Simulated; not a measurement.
# MgTl3Y3, HSE06: a self-consistent calculation at fixed positions

Program: an electronic-structure code (development build), plane waves with its own PAW datasets. The system is an isolated atom, molecule or cluster in a periodic box.

## Input

Lengths are in Å, energies in eV and positions fractional. Keys for the starting density, mixing and convergence are left out.

```yaml
crystal:
  lattice:
    - [12.035614, 0.0, 0.0]
    - [0.0, 13.261376, 0.0]
    - [0.0, 0.0, 12.080501]
  atoms:
    - { symbol: Mg, position: [0.477611875, 0.520072278, 0.556037594] }
    - { symbol: Tl, position: [0.666652523, 0.492509414, 0.417618728] }
    - { symbol: "Y", position: [0.452014403, 0.386157624, 0.332108866] }
    - { symbol: "Y", position: [0.637006365, 0.302535855, 0.558748751] }
    - { symbol: Tl, position: [0.333347477, 0.584978495, 0.38493273] }
    - { symbol: Tl, position: [0.400148372, 0.344875951, 0.667891134] }
    - { symbol: "Y", position: [0.555078073, 0.697464145, 0.386194718] }
kpoints:
  mp_grid: { grid: [1, 1, 1], shift: [0, 0, 0] }
magnetization:
  spin_polarized: false
scf:
  occupations: { method: gaussian, width: 0.1223 }
hamiltonian:
  pseudopotentials: { kind: paw }
  xc: hse06
basis:
  ecutwfc: 420
```

## Result

- Free energy: -47810.1546 eV per cell, -6830.0221 eV per atom (its zero depends on the PAW datasets)
- Valence electrons: 82
- k-points at the start of the run: 1
- Spin: not polarised

Electrons near each atom are the smooth valence density's integral over a sphere (radii in Å: Mg 1.40, Tl 1.40, Y 1.40). The spheres may overlap, only waves up to 11 Å⁻¹ are summed, and the values aren't ionic charges.

| Atom | Electrons |
|---|---|
| Mg 1 | 8.93 |
| Tl 2 | 11.38 |
| Y 3 | 8.71 |
| Y 4 | 8.69 |
| Tl 5 | 11.32 |
| Tl 6 | 11.23 |
| Y 7 | 8.70 |

Long-wave Fourier components of the smooth valence density, as its integral over the cell times exp(-iG·r), in electrons:

| h k l | d, Å | Re | Im |
|---|---|---|---|
| 0 1 0 | 13.261 | -54.9 | -10.0 |
| 0 0 1 | 12.081 | -58.0 | -12.2 |
| 1 0 0 | 12.036 | -58.3 | -0.62 |
| 0 1 1 | 8.931 | 55.5 | 15.8 |
| 0 1 -1 | 8.931 | 23.7 | -6.65 |
| 1 1 0 | 8.912 | 40.3 | 9.96 |
| 1 -1 0 | 8.912 | 35.8 | -5.33 |
| 1 0 1 | 8.526 | 42.6 | 2.63 |
| 1 0 -1 | 8.526 | 38.6 | -11.1 |
| 1 1 1 | 7.172 | -43.4 | -10.1 |
| 1 1 -1 | 7.172 | -20.1 | 6.55 |
| 1 -1 1 | 7.172 | -13.0 | 1.36 |
| 1 -1 -1 | 7.172 | -32.0 | 6.79 |
| 0 2 0 | 6.631 | 8.90 | 7.91 |

This state isn't known to be the ground state.
